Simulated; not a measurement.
# GaV4Se8, PBE: a self-consistent calculation at fixed positions

Program: an electronic-structure code (development build), plane waves with its own PAW datasets. The cell is strained, with displaced atoms. It was generated, and needn't be a real material.

## Input

Lengths are in Å, energies in eV and positions fractional. Keys for the starting density, mixing and convergence are left out.

```yaml
crystal:
  lattice:
    - [-0.014014, 4.896341, 4.8775]
    - [5.189091, 0.035151, 4.828335]
    - [5.020475, 4.67856, 0.203767]
  atoms:
    - { symbol: Ga, position: [0.994015, 0.996493, 0.993156] }
    - { symbol: V, position: [0.598627, 0.602415, 0.590091] }
    - { symbol: V, position: [0.202104, 0.598095, 0.60213] }
    - { symbol: V, position: [0.621541, 0.593727, 0.184775] }
    - { symbol: V, position: [0.585651, 0.18987, 0.600532] }
    - { symbol: Se, position: [0.387817, 0.35613, 0.360706] }
    - { symbol: Se, position: [0.903657, 0.382773, 0.368185] }
    - { symbol: Se, position: [0.389871, 0.356376, 0.888855] }
    - { symbol: Se, position: [0.334781, 0.926585, 0.347341] }
    - { symbol: Se, position: [0.863587, 0.842942, 0.870037] }
    - { symbol: Se, position: [0.432487, 0.868147, 0.850562] }
    - { symbol: Se, position: [0.8489, 0.857036, 0.441849] }
    - { symbol: Se, position: [0.865581, 0.434801, 0.836774] }
kpoints:
  mp_grid: { grid: [3, 3, 4], shift: [0.0, 0.5, 0.0] }
magnetization:
  spin_polarized: false
scf:
  occupations: { method: fermi_dirac }
  lower_state_search: "off"
hamiltonian:
  pseudopotentials: { kind: paw }
  xc: pbe
basis:
  ecutwfc: 420
```

## Result

- Free energy: -59191.1111 eV per cell, -4553.1624 eV per atom (its zero depends on the PAW datasets)
- Energy extrapolated to zero smearing: -59190.9766 eV per cell
- Valence electrons: 193
- k-points at the start of the run: 19
- Spin: not polarised

Electrons near each atom are the smooth valence density's integral over a sphere (radii in Å: Ga 1.40, V 1.40, Se 1.40). The spheres may overlap, only waves up to 11 Å⁻¹ are summed, and the values aren't ionic charges.

| Atom | Electrons |
|---|---|
| Ga 1 | 12.16 |
| V 2 | 12.75 |
| V 3 | 12.71 |
| V 4 | 12.80 |
| V 5 | 12.97 |
| Se 6 | 15.45 |
| Se 7 | 15.31 |
| Se 8 | 15.50 |
| Se 9 | 15.17 |
| Se 10 | 15.28 |
| Se 11 | 15.28 |
| Se 12 | 15.24 |
| Se 13 | 15.24 |

Long-wave Fourier components of the smooth valence density, as its integral over the cell times exp(-iG·r), in electrons:

| h k l | d, Å | Re | Im |
|---|---|---|---|
| 1 0 0 | 5.734 | -15.5 | 14.4 |
| 1 1 1 | 5.714 | -15.9 | -13.4 |
| 0 1 0 | 5.639 | -14.1 | 11.5 |
| 0 0 1 | 5.394 | -15.3 | 14.3 |
| 0 1 1 | 5.107 | 6.82 | 1.46 |
| 1 0 1 | 4.762 | 4.94 | 0.41 |
| 1 1 0 | 4.744 | 0.99 | 1.42 |
| 1 -1 0 | 3.551 | 17.0 | -12.4 |
| 1 2 1 | 3.534 | 15.3 | -5.31 |
| 2 1 1 | 3.455 | 15.5 | 9.63 |
| 1 0 -1 | 3.420 | 15.4 | 1.46 |
| 1 1 2 | 3.418 | 15.2 | 5.83 |
| 0 1 -1 | 3.274 | 17.2 | 3.20 |
| 0 2 1 | 3.083 | 11.7 | 5.98 |

This state isn't known to be the ground state.
